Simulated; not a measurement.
# AsB, r2SCAN: a self-consistent calculation at fixed positions

Program: an electronic-structure code (development build), plane waves with its own PAW datasets. The system is an isolated atom, molecule or cluster in a periodic box.

## Input

Lengths are in Å, energies in eV and positions fractional. Keys for the starting density, mixing and convergence are left out.

```yaml
crystal:
  lattice:
    - [10.41904, 0.0, 0.0]
    - [0.0, 10.41904, 0.0]
    - [0.0, 0.0, 10.41904]
  atoms:
    - { symbol: As, position: [0.5, 0.5, 0.393075601], spin: 1.0 }
    - { symbol: B, position: [0.5, 0.5, 0.606924399], spin: 1.0 }
kpoints:
  mp_grid: { grid: [1, 1, 1], shift: [0.0, 0.0, 0.0] }
magnetization:
  spin_polarized: true
scf:
  occupations: { method: fermi_dirac, width: 0.0607 }
hamiltonian:
  pseudopotentials: { kind: paw }
  xc: r2scan
basis:
  ecutwfc: 500
```

## Result

- Free energy: -5014.3938 eV per cell, -2507.1969 eV per atom (its zero depends on the PAW datasets)
- Energy extrapolated to zero smearing: -5014.3934 eV per cell
- Valence electrons: 18
- k-points at the start of the run: 1 (the crystal's symmetry wasn't imposed)
- Spin: collinear
- Total spin moment of the cell: about 2.0 μB

Electrons near each atom are the smooth valence density's integral over a sphere (radii in Å: As 1.40, B 1.15). The spheres may overlap, only waves up to 11 Å⁻¹ are summed, and the values aren't ionic charges. The spin moments are the program's own, from other spheres that don't overlap.

| Atom | Electrons | Spin moment, μB |
|---|---|---|
| As 1 | 13.66 | 0.52 |
| B 2 | 2.03 | 0.17 |

Long-wave Fourier components of the smooth valence density, as its integral over the cell times exp(-iG·r), in electrons:

| h k l | d, Å | Re | Im |
|---|---|---|---|
| 0 0 1 | 10.419 | -13.4 | -7.21 |
| 0 1 0 | 10.419 | -17.1 | 0.04 |
| 1 0 0 | 10.419 | -17.1 | 0.05 |
| 0 1 1 | 7.367 | 12.8 | 6.99 |
| 0 1 -1 | 7.367 | 12.8 | -6.99 |
| 1 0 1 | 7.367 | 12.8 | 6.99 |
| 1 0 -1 | 7.367 | 12.8 | -6.99 |
| 1 1 0 | 7.367 | 16.3 | -0.08 |
| 1 -1 0 | 7.367 | 16.4 | 0.00 |
| 1 1 1 | 6.015 | -12.2 | -6.78 |
| 1 1 -1 | 6.015 | -12.2 | 6.77 |
| 1 -1 1 | 6.015 | -12.3 | -6.79 |
| 1 -1 -1 | 6.015 | -12.3 | 6.79 |
| 0 0 2 | 5.210 | 3.35 | 10.4 |

This state isn't known to be the ground state.
